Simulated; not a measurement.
# ThTi2O6, PBE: a self-consistent calculation at fixed positions

Program: an electronic-structure code (development build), plane waves with its own PAW datasets. The cell is strained, with displaced atoms. It was generated, and needn't be a real material.

## Input

Lengths are in Å, energies in eV and positions fractional. Keys for the starting density, mixing and convergence are left out.

```yaml
crystal:
  lattice:
    - [-0.066675, 3.889204, 0.018599]
    - [5.134208, -2.030186, -0.063692]
    - [-1.542496, 1.941096, -6.273347]
  atoms:
    - { symbol: Th, position: [0.977789, 0.990407, 0.003024] }
    - { symbol: Ti, position: [0.784156, 0.243791, 0.61285] }
    - { symbol: Ti, position: [0.147123, 0.754815, 0.401436] }
    - { symbol: O, position: [0.977062, 0.621712, 0.677223] }
    - { symbol: O, position: [0.021783, 0.37279, 0.308057] }
    - { symbol: O, position: [0.654186, 0.207978, 0.903592] }
    - { symbol: O, position: [0.355983, 0.795437, 0.114159] }
    - { symbol: O, position: [0.282752, 0.174383, 0.590832] }
    - { symbol: O, position: [0.707145, 0.832751, 0.408896] }
kpoints:
  mp_grid: { grid: [5, 4, 3], shift: [0.5, 0.0, 0.0] }
magnetization:
  spin_polarized: false
scf:
  occupations: { method: fermi_dirac }
  lower_state_search: "off"
hamiltonian:
  pseudopotentials: { kind: paw }
  xc: pbe
basis:
  ecutwfc: 420
```

## Result

- Free energy: -21652.0473 eV per cell, -2405.7830 eV per atom (its zero depends on the PAW datasets)
- Energy extrapolated to zero smearing: -21652.0473 eV per cell
- Valence electrons: 72
- k-points at the start of the run: 31
- Spin: not polarised

Electrons near each atom are the smooth valence density's integral over a sphere (radii in Å: Th 1.40, Ti 1.40, O 0.95). The spheres may overlap, only waves up to 11 Å⁻¹ are summed, and the values aren't ionic charges.

| Atom | Electrons |
|---|---|
| Th 1 | 8.52 |
| Ti 2 | 11.69 |
| Ti 3 | 11.72 |
| O 4 | 5.71 |
| O 5 | 5.67 |
| O 6 | 5.70 |
| O 7 | 5.74 |
| O 8 | 5.70 |
| O 9 | 5.70 |

Long-wave Fourier components of the smooth valence density, as its integral over the cell times exp(-iG·r), in electrons:

| h k l | d, Å | Re | Im |
|---|---|---|---|
| 0 0 1 | 6.298 | -12.5 | -0.21 |
| 0 1 0 | 4.970 | 8.45 | 0.14 |
| 0 1 -1 | 4.410 | -8.28 | -0.31 |
| 1 -1 1 | 3.590 | 13.8 | 2.04 |
| 0 1 1 | 3.536 | 19.6 | -0.93 |
| 1 0 0 | 3.525 | 13.0 | 2.28 |
| 1 -1 0 | 3.451 | -16.7 | -1.89 |
| 1 0 1 | 3.364 | -16.2 | -0.99 |
| 0 0 2 | 3.149 | 7.54 | -1.32 |
| 0 1 -2 | 2.978 | 18.5 | 0.72 |
| 1 -1 2 | 2.868 | 3.38 | 0.15 |
| 1 0 -1 | 2.851 | 1.57 | 1.37 |
| 1 -1 -1 | 2.665 | -4.93 | 3.10 |
| 1 0 2 | 2.611 | -4.87 | 2.27 |

This state isn't known to be the ground state.
